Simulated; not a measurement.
# Si4Ir4Ca3, r2SCAN +U: a self-consistent calculation at fixed positions

Program: an electronic-structure code (development build), plane waves with its own PAW datasets. The cell matches entry 1532208 of the Crystallography Open Database, at 1.012 times its volume per atom.

## Input

Lengths are in Å, energies in eV and positions fractional. Keys for the starting density, mixing and convergence are left out.

```yaml
crystal:
  lattice:
    - [-3.72269791, 3.72269791, 3.72269791]
    - [3.72269791, -3.72269791, 3.72269791]
    - [3.72269791, 3.72269791, -3.72269791]
  atoms:
    - { symbol: Si, position: [0.6312, 0.6312, 0.6312] }
    - { symbol: Si, position: [0.3688, 0.0, 0.0] }
    - { symbol: Si, position: [0.0, 0.0, 0.3688] }
    - { symbol: Si, position: [0.0, 0.3688, 0.0] }
    - { symbol: Ir, position: [0.27562, 0.27562, 0.27562] }
    - { symbol: Ir, position: [0.72438, 0.0, 0.0] }
    - { symbol: Ir, position: [0.0, 0.0, 0.72438] }
    - { symbol: Ir, position: [0.0, 0.72438, 0.0] }
    - { symbol: Ca, position: [0.0, 0.5, 0.5] }
    - { symbol: Ca, position: [0.5, 0.0, 0.5] }
    - { symbol: Ca, position: [0.5, 0.5, 0.0] }
kpoints:
  mp_grid: { grid: [4, 4, 4], shift: [0.0, 0.0, 0.0] }
magnetization:
  spin_polarized: true
scf:
  occupations: { method: gaussian, width: 0.0196 }
hamiltonian:
  pseudopotentials: { kind: paw }
  xc: r2scan
  hubbard:
    projectors: all-electron-ortho-atomic
    sites: [{ species: Ir, l: d, u_eff: 3.76 }]
basis:
  ecutwfc: 500
```

## Result

- Free energy: -55816.4522 eV per cell, -5074.2229 eV per atom (its zero depends on the PAW datasets)
- Energy extrapolated to zero smearing: -55816.4512 eV per cell
- Valence electrons: 114
- k-points at the start of the run: 8
- Spin: collinear, with every site's spin moment under 0.01 μB

Electrons near each atom are the smooth valence density's integral over a sphere (radii in Å: Si 1.40, Ir 1.40, Ca 1.40). The spheres may overlap, only waves up to 11 Å⁻¹ are summed, and the values aren't ionic charges.

| Atom | Electrons |
|---|---|
| Si 1 | 3.80 |
| Si 2 | 3.80 |
| Si 3 | 3.80 |
| Si 4 | 3.80 |
| Ir 5 | 16.39 |
| Ir 6 | 16.39 |
| Ir 7 | 16.39 |
| Ir 8 | 16.39 |
| Ca 9 | 8.47 |
| Ca 10 | 8.47 |
| Ca 11 | 8.47 |

Long-wave Fourier components of the smooth valence density, as its integral over the cell times exp(-iG·r), in electrons:

| h k l | d, Å | Re | Im |
|---|---|---|---|
| 0 0 1 | 5.265 | 17.7 | 0.00 |
| 0 1 0 | 5.265 | 17.7 | 0.00 |
| 0 1 -1 | 5.265 | 17.7 | 0.00 |
| 1 0 0 | 5.265 | 17.7 | 0.00 |
| 1 0 -1 | 5.265 | 17.7 | 0.00 |
| 1 -1 0 | 5.265 | 17.7 | 0.00 |
| 1 1 -1 | 3.723 | 6.97 | 0.00 |
| 1 -1 1 | 3.723 | 6.97 | 0.00 |
| 1 -1 -1 | 3.723 | 6.97 | 0.00 |
| 0 1 1 | 3.040 | -9.05 | 20.7 |
| 0 1 -2 | 3.040 | -9.05 | 20.7 |
| 0 2 -1 | 3.040 | -9.05 | -20.7 |
| 1 0 1 | 3.040 | -9.05 | 20.7 |
| 1 0 -2 | 3.040 | -9.05 | 20.7 |

This state isn't known to be the ground state.
